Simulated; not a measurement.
# F6Co2, a composed functional +U: a self-consistent calculation at fixed positions

Program: an electronic-structure code (development build), plane waves with its own PAW datasets. The cell is a known structure type with other elements put in, at an estimated volume. It was generated, and needn't be a real material.

## Input

Lengths are in Å, energies in eV and positions fractional. Keys for the starting density, mixing and convergence are left out.

```yaml
crystal:
  lattice:
    - [2.19728, -1.571941, -3.974003]
    - [0.0, 2.701665, -3.974003]
    - [3.057343, 1.571941, 3.974003]
  atoms:
    - { symbol: F, position: [0.917, 0.583, 0.75] }
    - { symbol: F, position: [0.25, 0.917, 0.75] }
    - { symbol: F, position: [0.583, 0.25, 0.75] }
    - { symbol: F, position: [0.083, 0.417, 0.25] }
    - { symbol: F, position: [0.75, 0.083, 0.25] }
    - { symbol: F, position: [0.417, 0.75, 0.25] }
    - { symbol: Co, position: [0.0, 0.0, 0.0], spin: 3.0 }
    - { symbol: Co, position: [0.5, 0.5, 0.5], spin: 3.0 }
kpoints:
  mp_grid: { grid: [5, 5, 4], shift: [0.5, 0.5, 0.0] }
magnetization:
  spin_polarized: true
scf:
  occupations: { method: fermi_dirac }
  lower_state_search: full
hamiltonian:
  pseudopotentials: { kind: paw }
  xc: { exchange: r2scan, correlation: pbe }
  hubbard:
    projectors: all-electron-ortho-atomic
    sites: [{ species: Co, l: d, u_eff: 1.98 }]
basis:
  ecutwfc: 500
```

## Result

- Free energy: -15118.9819 eV per cell, -1889.8727 eV per atom (its zero depends on the PAW datasets)
- Energy extrapolated to zero smearing: -15118.9818 eV per cell
- Valence electrons: 76
- k-points at the start of the run: 51 (the crystal's symmetry wasn't imposed)
- Spin: collinear
- Total spin moment of the cell: about 0.0 μB

Electrons near each atom are the smooth valence density's integral over a sphere (radii in Å: F 0.96, Co 1.39). The spheres may overlap, only waves up to 11 Å⁻¹ are summed, and the values aren't ionic charges. The spin moments are the program's own, from other spheres that don't overlap.

| Atom | Electrons | Spin moment, μB |
|---|---|---|
| F 1 | 6.75 | -0.03 |
| F 2 | 6.75 | 0.03 |
| F 3 | 6.75 | 0.00 |
| F 4 | 6.75 | -0.03 |
| F 5 | 6.75 | 0.03 |
| F 6 | 6.75 | 0.00 |
| Co 7 | 16.70 | -3.18 |
| Co 8 | 16.70 | 3.18 |

Long-wave Fourier components of the smooth valence density, as its integral over the cell times exp(-iG·r), in electrons:

| h k l | d, Å | Re | Im |
|---|---|---|---|
| 1 0 0 | 3.974 | 0.02 | 0.00 |
| 1 1 -1 | 3.974 | -0.02 | 0.00 |
| 1 0 -1 | 3.534 | 26.0 | 0.00 |
| 0 1 -1 | 3.534 | 25.9 | 0.00 |
| 1 1 0 | 3.534 | 26.0 | 0.00 |
| 1 0 1 | 2.608 | 22.7 | 0.00 |
| 0 1 1 | 2.608 | 22.6 | 0.00 |
| 1 1 -2 | 2.608 | 22.7 | 0.00 |
| 1 -1 0 | 2.403 | 7.28 | 0.00 |
| 2 1 -1 | 2.403 | 7.36 | 0.00 |
| 1 2 -1 | 2.403 | 7.28 | 0.00 |
| 1 0 -2 | 2.252 | -0.14 | 0.00 |
| 1 1 1 | 2.252 | 0.14 | 0.00 |
| 0 0 2 | 2.231 | -6.09 | 0.00 |

This state isn't known to be the ground state.
